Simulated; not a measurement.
# O8Cd2Mo2, PBE: a self-consistent calculation at fixed positions

Program: an electronic-structure code (development build), plane waves with its own PAW datasets. The cell is strained, with displaced atoms. It was generated, and needn't be a real material.

## Input

Lengths are in Å, energies in eV and positions fractional. Keys for the starting density, mixing and convergence are left out.

```yaml
crystal:
  lattice:
    - [0.003896, 5.276338, 0.096615]
    - [5.318825, 0.003896, -0.036839]
    - [2.701228, 2.53556, -5.848951]
  atoms:
    - { symbol: O, position: [0.24556, 0.318975, 0.808073] }
    - { symbol: O, position: [0.092492, 0.209723, 0.315459] }
    - { symbol: O, position: [0.973386, 0.849495, 0.802045] }
    - { symbol: O, position: [0.590971, 0.446555, 0.296312] }
    - { symbol: O, position: [0.533903, 0.892527, 0.678801] }
    - { symbol: O, position: [0.654446, 0.044767, 0.198358] }
    - { symbol: O, position: [0.787929, 0.41653, 0.697045] }
    - { symbol: O, position: [0.130941, 0.76026, 0.187536] }
    - { symbol: Cd, position: [0.465181, 0.502674, 0.004406] }
    - { symbol: Cd, position: [0.221519, 0.740152, 0.504789] }
    - { symbol: Mo, position: [0.978033, 0.987755, 0.013039] }
    - { symbol: Mo, position: [0.769631, 0.239863, 0.497649] }
kpoints:
  mp_grid: { grid: [4, 4, 3], shift: [0.0, 0.5, 0.0] }
magnetization:
  spin_polarized: false
scf:
  occupations: { method: fermi_dirac }
  lower_state_search: "off"
hamiltonian:
  pseudopotentials: { kind: paw }
  xc: pbe
basis:
  ecutwfc: 420
```

## Result

- Free energy: -30959.2028 eV per cell, -2579.9336 eV per atom (its zero depends on the PAW datasets)
- Energy extrapolated to zero smearing: -30959.2027 eV per cell
- Valence electrons: 116
- k-points at the start of the run: 24
- Spin: not polarised

Electrons near each atom are the smooth valence density's integral over a sphere (radii in Å: O 0.95, Cd 1.40, Mo 1.40). The spheres may overlap, only waves up to 11 Å⁻¹ are summed, and the values aren't ionic charges.

| Atom | Electrons |
|---|---|
| O 1 | 5.58 |
| O 2 | 5.71 |
| O 3 | 5.62 |
| O 4 | 5.58 |
| O 5 | 5.60 |
| O 6 | 5.63 |
| O 7 | 5.56 |
| O 8 | 5.73 |
| Cd 9 | 18.50 |
| Cd 10 | 18.43 |
| Mo 11 | 13.58 |
| Mo 12 | 13.25 |

Long-wave Fourier components of the smooth valence density, as its integral over the cell times exp(-iG·r), in electrons:

| h k l | d, Å | Re | Im |
|---|---|---|---|
| 0 0 1 | 5.875 | -0.41 | -1.07 |
| 1 0 0 | 4.878 | 0.42 | -5.79 |
| 0 1 1 | 4.870 | -6.83 | -3.61 |
| 0 1 0 | 4.821 | -4.37 | 4.26 |
| 1 0 1 | 4.748 | -7.00 | 1.28 |
| 1 1 1 | 3.748 | 3.26 | 0.47 |
| 1 -1 0 | 3.741 | 0.77 | 1.90 |
| 1 -1 -1 | 3.208 | 43.1 | 2.08 |
| 1 0 -1 | 3.200 | -5.76 | -0.19 |
| 1 1 0 | 3.183 | 42.8 | 8.66 |
| 0 1 2 | 3.175 | 1.95 | 4.17 |
| 1 1 2 | 3.137 | 42.2 | 3.71 |
| 0 1 -1 | 3.133 | -0.45 | -0.96 |
| 1 -1 1 | 3.107 | 42.8 | 3.00 |

This state isn't known to be the ground state.
